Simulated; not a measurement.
# F8Sc2Li2, PBE: a self-consistent calculation at fixed positions

Program: an electronic-structure code (development build), plane waves with its own PAW datasets. The cell is strained, with displaced atoms. It was generated, and needn't be a real material.

## Input

Lengths are in Å, energies in eV and positions fractional. Keys for the starting density, mixing and convergence are left out.

```yaml
crystal:
  lattice:
    - [0.020033, 5.056794, 0.01358]
    - [5.093178, 0.020033, -0.00249]
    - [2.559124, 2.524679, -5.137043]
  atoms:
    - { symbol: F, position: [0.103732, 0.336408, 0.931304] }
    - { symbol: F, position: [0.835291, 0.965423, 0.42707] }
    - { symbol: F, position: [0.471067, 0.74116, 0.920288] }
    - { symbol: F, position: [0.238943, 0.611002, 0.414523] }
    - { symbol: F, position: [0.853025, 0.662934, 0.104128] }
    - { symbol: F, position: [0.175732, 0.011485, 0.586613] }
    - { symbol: F, position: [0.555843, 0.239384, 0.084608] }
    - { symbol: F, position: [0.74748, 0.391957, 0.586038] }
    - { symbol: Sc, position: [0.901561, 0.629366, 0.74788] }
    - { symbol: Sc, position: [0.133577, 0.38029, 0.258415] }
    - { symbol: Li, position: [0.362315, 0.116788, 0.747895] }
    - { symbol: Li, position: [0.612214, 0.87967, 0.25272] }
kpoints:
  mp_grid: { grid: [4, 4, 4], shift: [0.5, 0.0, 0.5] }
magnetization:
  spin_polarized: false
scf:
  occupations: { method: fermi_dirac }
  lower_state_search: "off"
hamiltonian:
  pseudopotentials: { kind: paw }
  xc: pbe
basis:
  ecutwfc: 420
```

## Result

- Free energy: -11168.3729 eV per cell, -930.6977 eV per atom (its zero depends on the PAW datasets)
- Energy extrapolated to zero smearing: -11168.3729 eV per cell
- Valence electrons: 84
- k-points at the start of the run: 32
- Spin: not polarised

Electrons near each atom are the smooth valence density's integral over a sphere (radii in Å: F 0.96, Sc 1.40, Li 1.40). The spheres may overlap, only waves up to 11 Å⁻¹ are summed, and the values aren't ionic charges.

| Atom | Electrons |
|---|---|
| F 1 | 6.75 |
| F 2 | 6.73 |
| F 3 | 6.73 |
| F 4 | 6.77 |
| F 5 | 6.73 |
| F 6 | 6.77 |
| F 7 | 6.74 |
| F 8 | 6.73 |
| Sc 9 | 9.81 |
| Sc 10 | 9.64 |
| Li 11 | 3.38 |
| Li 12 | 3.84 |

Long-wave Fourier components of the smooth valence density, as its integral over the cell times exp(-iG·r), in electrons:

| h k l | d, Å | Re | Im |
|---|---|---|---|
| 0 0 1 | 5.143 | -0.76 | -0.91 |
| 0 1 1 | 4.566 | -11.8 | -0.18 |
| 0 1 0 | 4.562 | -11.9 | 1.39 |
| 1 0 0 | 4.548 | 11.9 | 0.63 |
| 1 0 1 | 4.528 | -11.3 | 2.57 |
| 1 1 1 | 3.603 | 0.10 | -0.51 |
| 1 -1 0 | 3.574 | -2.02 | -0.30 |
| 1 1 0 | 2.955 | -13.0 | 0.28 |
| 1 1 2 | 2.946 | 12.5 | -2.03 |
| 1 -1 -1 | 2.941 | -13.7 | 2.75 |
| 1 -1 1 | 2.929 | 13.7 | 0.93 |
| 0 1 2 | 2.845 | -3.10 | -2.08 |
| 1 0 -1 | 2.845 | -6.68 | 0.56 |
| 0 1 -1 | 2.843 | -4.33 | -1.95 |

This state isn't known to be the ground state.
